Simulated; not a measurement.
# Hg10Ag12S4Se, a composed functional: a self-consistent calculation at fixed positions

Program: an electronic-structure code (development build), plane waves with its own PAW datasets. The cell is a crystal's, with a point defect. It was generated, and needn't be a real material.

## Input

Lengths are in Å, energies in eV and positions fractional. Keys for the starting density, mixing and convergence are left out.

```yaml
crystal:
  lattice:
    - [-0.011741, 7.871125, 0.038746]
    - [6.370375, -1.977267, -0.017818]
    - [1.824087, -0.065606, -12.742677]
  atoms:
    - { symbol: Hg, position: [0.982624, 0.991588, 0.005029] }
    - { symbol: Hg, position: [0.503715, 0.987375, 0.011165] }
    - { symbol: Ag, position: [0.191924, 0.734173, 0.932047] }
    - { symbol: Ag, position: [0.698162, 0.74043, 0.932356] }
    - { symbol: Ag, position: [0.313994, 0.255388, 0.06775] }
    - { symbol: Ag, position: [0.781988, 0.248448, 0.066757] }
    - { symbol: Ag, position: [0.053363, 0.23997, 0.795015] }
    - { symbol: Ag, position: [0.550827, 0.220822, 0.794347] }
    - { symbol: Ag, position: [0.43377, 0.707279, 0.209824] }
    - { symbol: Ag, position: [0.947642, 0.764654, 0.201172] }
    - { symbol: Hg, position: [0.081648, 0.261678, 0.53314] }
    - { symbol: Hg, position: [0.532798, 0.269556, 0.520867] }
    - { symbol: Hg, position: [0.386976, 0.692129, 0.447648] }
    - { symbol: Hg, position: [0.970622, 0.773146, 0.47196] }
    - { symbol: Hg, position: [0.111992, 0.421999, 0.246097] }
    - { symbol: Hg, position: [0.596199, 0.432757, 0.240659] }
    - { symbol: Hg, position: [0.397234, 0.559769, 0.76779] }
    - { symbol: Hg, position: [0.854165, 0.578668, 0.736581] }
    - { symbol: S, position: [0.144817, 0.612858, 0.394614] }
    - { symbol: S, position: [0.644979, 0.547156, 0.405354] }
    - { symbol: S, position: [0.387467, 0.474896, 0.57385] }
    - { symbol: S, position: [0.870461, 0.428842, 0.610685] }
    - { symbol: Ag, position: [0.211331, 0.85076, 0.637992] }
    - { symbol: Ag, position: [0.728765, 0.842407, 0.63523] }
    - { symbol: Ag, position: [0.310781, 0.191874, 0.346137] }
    - { symbol: Ag, position: [0.784354, 0.142906, 0.373974] }
    - { symbol: Se, position: [0.509517, 0.112075, 0.283831] }
kpoints:
  mp_grid: { grid: [3, 3, 2], shift: [0.0, 0.0, 0.5] }
magnetization:
  spin_polarized: false
scf:
  occupations: { method: fermi_dirac, width: 0.0236 }
  lower_state_search: "off"
hamiltonian:
  pseudopotentials: { kind: paw }
  xc: { exchange: r2scan, correlation: pbe }
basis:
  ecutwfc: 500
```

## Result

- Free energy: -238577.3517 eV per cell, -8836.1982 eV per atom (its zero depends on the PAW datasets)
- Energy extrapolated to zero smearing: -238577.3414 eV per cell
- Valence electrons: 468
- k-points at the start of the run: 9
- Spin: not polarised

Electrons near each atom are the smooth valence density's integral over a sphere (radii in Å: Hg 1.40, Ag 1.40, S 1.32, Se 1.40). The spheres may overlap, only waves up to 11 Å⁻¹ are summed, and the values aren't ionic charges.

| Atom | Electrons |
|---|---|
| Hg 1 | 18.62 |
| Hg 2 | 18.65 |
| Ag 3 | 17.83 |
| Ag 4 | 17.90 |
| Ag 5 | 17.86 |
| Ag 6 | 17.95 |
| Ag 7 | 17.84 |
| Ag 8 | 17.87 |
| Ag 9 | 18.10 |
| Ag 10 | 17.89 |
| Hg 11 | 18.62 |
| Hg 12 | 19.01 |
| Hg 13 | 19.51 |
| Hg 14 | 18.69 |
| Hg 15 | 18.70 |
| Hg 16 | 19.31 |
| Hg 17 | 18.54 |
| Hg 18 | 18.99 |
| S 19 | 6.31 |
| S 20 | 5.77 |
| S 21 | 6.19 |
| S 22 | 5.83 |
| Ag 23 | 17.88 |
| Ag 24 | 17.98 |
| Ag 25 | 18.65 |
| Ag 26 | 18.01 |
| Se 27 | 16.59 |

Long-wave Fourier components of the smooth valence density, as its integral over the cell times exp(-iG·r), in electrons:

| h k l | d, Å | Re | Im |
|---|---|---|---|
| 0 0 1 | 12.740 | -16.5 | -21.2 |
| 1 0 0 | 7.510 | -20.9 | -7.20 |
| 1 0 1 | 6.566 | -12.1 | 31.1 |
| 1 0 -1 | 6.378 | 5.90 | -9.86 |
| 0 0 2 | 6.370 | -1.02 | 5.52 |
| 0 1 0 | 6.302 | -8.12 | -8.84 |
| 0 1 1 | 6.000 | -1.45 | 0.30 |
| 1 -1 0 | 5.749 | 7.89 | -10.3 |
| 1 -1 -1 | 5.459 | 0.87 | -4.33 |
| 0 1 -1 | 5.353 | 51.8 | 7.41 |
| 1 -1 1 | 5.045 | -4.69 | 16.3 |
| 1 0 2 | 4.939 | 26.1 | -17.1 |
| 0 1 2 | 4.839 | 71.7 | 9.60 |
| 1 0 -2 | 4.780 | 10.0 | 11.7 |

This state isn't known to be the ground state.
